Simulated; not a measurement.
# Ba2Cd, PBE: a self-consistent calculation at fixed positions

Program: an electronic-structure code (development build), plane waves with its own PAW datasets. The cell is a known structure type with other elements put in, then strained and with its atoms displaced. It was generated, and needn't be a real material.

## Input

Lengths are in Å, energies in eV and positions fractional. Keys for the starting density, mixing and convergence are left out.

```yaml
crystal:
  lattice:
    - [0.13584, 4.350888, 0.070714]
    - [4.23234, 0.13584, -0.019862]
    - [2.220008, 2.115489, -7.327902]
  atoms:
    - { symbol: Ba, position: [0.45887, 0.33382, 0.269891] }
    - { symbol: Ba, position: [0.620686, 0.696213, 0.707152] }
    - { symbol: Cd, position: [0.984612, 0.108058, 0.008011] }
kpoints:
  mp_grid: { grid: [4, 5, 3], shift: [0.5, 0.0, 0.0] }
magnetization:
  spin_polarized: false
scf:
  occupations: { method: fermi_dirac }
  lower_state_search: "off"
hamiltonian:
  pseudopotentials: { kind: paw }
  xc: pbe
basis:
  ecutwfc: 420
```

## Result

- Free energy: -20153.7457 eV per cell, -6717.9152 eV per atom (its zero depends on the PAW datasets)
- Energy extrapolated to zero smearing: -20153.6891 eV per cell
- Valence electrons: 40
- k-points at the start of the run: 30
- Spin: not polarised

Electrons near each atom are the smooth valence density's integral over a sphere (radii in Å: Ba 1.40, Cd 1.40). The spheres may overlap, only waves up to 11 Å⁻¹ are summed, and the values aren't ionic charges.

| Atom | Electrons |
|---|---|
| Ba 1 | 7.38 |
| Ba 2 | 7.35 |
| Cd 3 | 18.73 |

Long-wave Fourier components of the smooth valence density, as its integral over the cell times exp(-iG·r), in electrons:

| h k l | d, Å | Re | Im |
|---|---|---|---|
| 0 0 1 | 7.350 | 15.5 | -1.18 |
| 1 0 0 | 4.204 | 6.95 | 3.90 |
| 1 0 1 | 4.126 | 12.7 | 1.35 |
| 0 1 1 | 4.073 | 3.46 | -10.4 |
| 0 1 0 | 4.049 | 7.98 | -9.59 |
| 0 0 2 | 3.675 | 6.60 | -2.75 |
| 1 0 -1 | 3.306 | 19.0 | 0.53 |
| 0 1 2 | 3.218 | 15.5 | -9.65 |
| 1 0 2 | 3.196 | 21.4 | -0.84 |
| 0 1 -1 | 3.183 | 18.5 | -9.43 |
| 1 1 1 | 3.129 | 18.2 | -10.1 |
| 1 -1 0 | 2.937 | 14.7 | 8.46 |
| 1 1 0 | 2.896 | 10.4 | -6.98 |
| 1 1 2 | 2.862 | 8.02 | -7.78 |

This state isn't known to be the ground state.
